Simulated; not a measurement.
# GdPd3, PBE: a self-consistent calculation at fixed positions

Program: an electronic-structure code (development build), plane waves with its own PAW datasets. The cell is a known structure type with other elements put in, then strained and with its atoms displaced. It was generated, and needn't be a real material.

## Input

Lengths are in Å, energies in eV and positions fractional. Keys for the starting density, mixing and convergence are left out.

```yaml
crystal:
  lattice:
    - [4.147019, 0.005517, 0.009158]
    - [0.005517, 4.124544, -0.019977]
    - [0.009158, -0.019977, 4.164884]
  atoms:
    - { symbol: Gd, position: [0.998259, 0.991227, 0.99763] }
    - { symbol: Pd, position: [0.029233, 0.490871, 0.50722] }
    - { symbol: Pd, position: [0.491842, 0.987852, 0.507514] }
    - { symbol: Pd, position: [0.490753, 0.477094, 0.991682] }
kpoints:
  mp_grid: { grid: [4, 5, 4], shift: [0.0, 0.0, 0.0] }
magnetization:
  spin_polarized: false
scf:
  occupations: { method: fermi_dirac }
  lower_state_search: "off"
hamiltonian:
  pseudopotentials: { kind: paw }
  xc: pbe
basis:
  ecutwfc: 420
```

## Result

- Free energy: -30246.6332 eV per cell, -7561.6583 eV per atom (its zero depends on the PAW datasets)
- Energy extrapolated to zero smearing: -30246.1791 eV per cell
- Valence electrons: 72
- k-points at the start of the run: 42
- Spin: not polarised

Electrons near each atom are the smooth valence density's integral over a sphere (radii in Å: Gd 1.40, Pd 1.40). The spheres may overlap, only waves up to 11 Å⁻¹ are summed, and the values aren't ionic charges.

| Atom | Electrons |
|---|---|
| Gd 1 | 15.98 |
| Pd 2 | 17.30 |
| Pd 3 | 17.29 |
| Pd 4 | 17.29 |

Long-wave Fourier components of the smooth valence density, as its integral over the cell times exp(-iG·r), in electrons:

| h k l | d, Å | Re | Im |
|---|---|---|---|
| 0 0 1 | 4.165 | -1.06 | 2.27 |
| 1 0 0 | 4.147 | -1.27 | -4.01 |
| 0 1 0 | 4.124 | -0.97 | -1.05 |
| 1 0 1 | 2.945 | -0.77 | 1.65 |
| 0 1 -1 | 2.945 | -1.07 | -0.89 |
| 1 0 -1 | 2.932 | -1.08 | 2.58 |
| 1 1 0 | 2.928 | -1.21 | 2.95 |
| 1 -1 0 | 2.920 | -0.86 | 1.57 |
| 0 1 1 | 2.917 | -0.94 | -1.70 |
| 1 -1 1 | 2.402 | 36.2 | -3.90 |
| 1 1 -1 | 2.400 | 36.3 | 2.72 |
| 1 1 1 | 2.391 | 35.9 | 2.19 |
| 1 -1 -1 | 2.380 | 35.9 | -3.36 |
| 0 0 2 | 2.082 | 30.4 | -0.42 |

This state isn't known to be the ground state.
